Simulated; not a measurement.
# Ge6Mn6Sc, a composed functional: a self-consistent calculation at fixed positions

Program: an electronic-structure code (development build), plane waves with its own PAW datasets. The cell is a slab in vacuum. It was generated, and needn't be a real material.

## Input

Lengths are in Å, energies in eV and positions fractional. Keys for the starting density, mixing and convergence are left out.

```yaml
crystal:
  lattice:
    - [5.112504, 0.0, 0.0]
    - [-2.540755, -4.403857, 0.0]
    - [0.0, 0.0, 23.0521865]
  atoms:
    - { symbol: Ge, position: [0.001069, 0.979054, 0.48992386] }
    - { symbol: Ge, position: [0.006972, 0.966851, 0.60218293] }
    - { symbol: Mn, position: [0.510386, 0.993311, 0.45598142] }
    - { symbol: Mn, position: [0.511097, 0.487686, 0.45333895] }
    - { symbol: Mn, position: [0.012164, 0.510237, 0.45703868] }
    - { symbol: Mn, position: [0.007129, 0.461662, 0.63127142] }
    - { symbol: Mn, position: [0.532938, 0.477492, 0.62794093] }
    - { symbol: Mn, position: [0.507133, 0.968896, 0.62892049] }
    - { symbol: Sc, position: [0.000694, 0.991909, 0.37228819] }
    - { symbol: Ge, position: [0.349192, 0.658413, 0.53991972] }
    - { symbol: Ge, position: [0.659684, 0.301552, 0.54093978] }
    - { symbol: Ge, position: [0.343634, 0.660887, 0.36872858] }
    - { symbol: Ge, position: [0.669179, 0.339691, 0.37317145] }
kpoints:
  mp_grid: { grid: [4, 4, 1], shift: [0.0, 0.0, 0.0] }
magnetization:
  spin_polarized: false
scf:
  occupations: { method: cold, width: 0.0187 }
  lower_state_search: "off"
hamiltonian:
  pseudopotentials: { kind: paw }
  xc: { exchange: r2scan, correlation: pbe }
efield:
  axis: 3
  dipole_correction: true
basis:
  ecutwfc: 500
```

## Result

- Free energy: -51367.3813 eV per cell, -3951.3370 eV per atom (its zero depends on the PAW datasets)
- Energy extrapolated to zero smearing: -51367.3808 eV per cell
- Valence electrons: 185
- k-points at the start of the run: 10
- Spin: not polarised

Electrons near each atom are the smooth valence density's integral over a sphere (radii in Å: Ge 1.40, Mn 1.40, Sc 1.40). The spheres may overlap, only waves up to 11 Å⁻¹ are summed, and the values aren't ionic charges.

| Atom | Electrons |
|---|---|
| Ge 1 | 13.16 |
| Ge 2 | 13.09 |
| Mn 3 | 15.06 |
| Mn 4 | 15.07 |
| Mn 5 | 15.00 |
| Mn 6 | 14.54 |
| Mn 7 | 14.64 |
| Mn 8 | 14.64 |
| Sc 9 | 9.42 |
| Ge 10 | 13.27 |
| Ge 11 | 13.31 |
| Ge 12 | 13.07 |
| Ge 13 | 13.21 |

Long-wave Fourier components of the smooth valence density, as its integral over the cell times exp(-iG·r), in electrons:

| h k l | d, Å | Re | Im |
|---|---|---|---|
| 0 0 1 | 23.052 | -152 | 6.60 |
| 0 0 2 | 11.526 | 73.9 | -7.35 |
| 0 0 3 | 7.684 | 3.90 | -0.04 |
| 0 0 4 | 5.763 | -41.5 | 12.9 |
| 0 0 5 | 4.610 | 30.0 | -25.0 |
| 1 0 0 | 4.428 | -18.6 | 3.56 |
| 1 -1 0 | 4.415 | -16.0 | -0.90 |
| 0 1 0 | 4.404 | -16.2 | 1.14 |
| 1 0 1 | 4.349 | 13.6 | -1.81 |
| 1 0 -1 | 4.349 | 16.2 | -3.90 |
| 1 -1 1 | 4.336 | 12.3 | 0.24 |
| 1 -1 -1 | 4.336 | 13.0 | 2.31 |
| 0 1 1 | 4.326 | 13.6 | 0.36 |
| 0 1 -1 | 4.326 | 11.0 | -2.59 |

This state isn't known to be the ground state.
